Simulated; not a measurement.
# Fe2Li2F8, PBE: a self-consistent calculation at fixed positions

Program: an electronic-structure code (development build), plane waves with its own PAW datasets. The cell is a known structure type with other elements put in, at an estimated volume. It was generated, and needn't be a real material.

## Input

Lengths are in Å, energies in eV and positions fractional. Keys for the starting density, mixing and convergence are left out.

```yaml
crystal:
  lattice:
    - [3.43566134, 0.0, 0.0]
    - [1.71783117, -7.10780799, 0.0]
    - [0.0, 0.0, -5.0042687]
  atoms:
    - { symbol: Fe, position: [0.5836, 0.8328, 0.75], spin: 4.0 }
    - { symbol: Fe, position: [0.4164, 0.1672, 0.25], spin: 4.0 }
    - { symbol: Li, position: [0.1917, 0.6166, 0.25], spin: 0.0 }
    - { symbol: Li, position: [0.8083, 0.3834, 0.75], spin: 0.0 }
    - { symbol: F, position: [0.6691, 0.6618, 0.9885], spin: 0.0 }
    - { symbol: F, position: [0.3309, 0.3382, 0.4885], spin: 0.0 }
    - { symbol: F, position: [0.3309, 0.3382, 0.0115], spin: 0.0 }
    - { symbol: F, position: [0.6691, 0.6618, 0.5115], spin: 0.0 }
    - { symbol: F, position: [0.082, 0.836, 0.75], spin: 0.0 }
    - { symbol: F, position: [0.918, 0.164, 0.25], spin: 0.0 }
    - { symbol: F, position: [0.5, 0.0, 0.0], spin: 0.0 }
    - { symbol: F, position: [0.5, 0.0, 0.5], spin: 0.0 }
kpoints:
  mp_grid: { grid: [5, 3, 4], shift: [0.0, 0.0, 0.5] }
magnetization:
  spin_polarized: true
scf:
  occupations: { method: cold, width: 0.052 }
hamiltonian:
  pseudopotentials: { kind: paw }
  xc: pbe
basis:
  ecutwfc: 420
```

## Result

- Free energy: -15838.1294 eV per cell, -1319.8441 eV per atom (its zero depends on the PAW datasets)
- Energy extrapolated to zero smearing: -15838.1287 eV per cell
- Valence electrons: 94
- k-points at the start of the run: 16
- Spin: collinear
- Total spin moment of the cell: about 2.6 μB

Electrons near each atom are the smooth valence density's integral over a sphere (radii in Å: Fe 1.40, Li 1.40, F 0.96). The spheres may overlap, only waves up to 11 Å⁻¹ are summed, and the values aren't ionic charges. The spin moments are the program's own, from other spheres that don't overlap.

| Atom | Electrons | Spin moment, μB |
|---|---|---|
| Fe 1 | 19.63 | 1.02 |
| Fe 2 | 19.63 | 1.02 |
| Li 3 | 2.64 | 0.00 |
| Li 4 | 2.64 | 0.00 |
| F 5 | 6.81 | 0.01 |
| F 6 | 6.81 | 0.01 |
| F 7 | 6.81 | 0.01 |
| F 8 | 6.81 | 0.01 |
| F 9 | 6.91 | 0.05 |
| F 10 | 6.91 | 0.05 |
| F 11 | 6.91 | 0.04 |
| F 12 | 6.91 | 0.04 |

Long-wave Fourier components of the smooth valence density, as its integral over the cell times exp(-iG·r), in electrons:

| h k l | d, Å | Re | Im |
|---|---|---|---|
| 0 1 0 | 7.108 | 17.0 | 0.00 |
| 0 1 1 | 4.092 | -31.7 | 0.00 |
| 0 1 -1 | 4.092 | 31.7 | 0.00 |
| 0 2 0 | 3.554 | -16.2 | 0.00 |
| 1 0 0 | 3.340 | -32.0 | 0.00 |
| 1 1 0 | 3.340 | -32.0 | 0.00 |
| 0 2 1 | 2.898 | -30.7 | 0.00 |
| 0 2 -1 | 2.898 | 30.7 | 0.00 |
| 1 2 0 | 2.781 | 7.84 | 0.00 |
| 1 -1 0 | 2.781 | 7.84 | 0.00 |
| 1 0 1 | 2.778 | -10.2 | 0.00 |
| 1 0 -1 | 2.778 | 10.2 | 0.00 |
| 1 1 1 | 2.778 | 10.2 | 0.00 |
| 1 1 -1 | 2.778 | -10.2 | 0.00 |

This state isn't known to be the ground state.
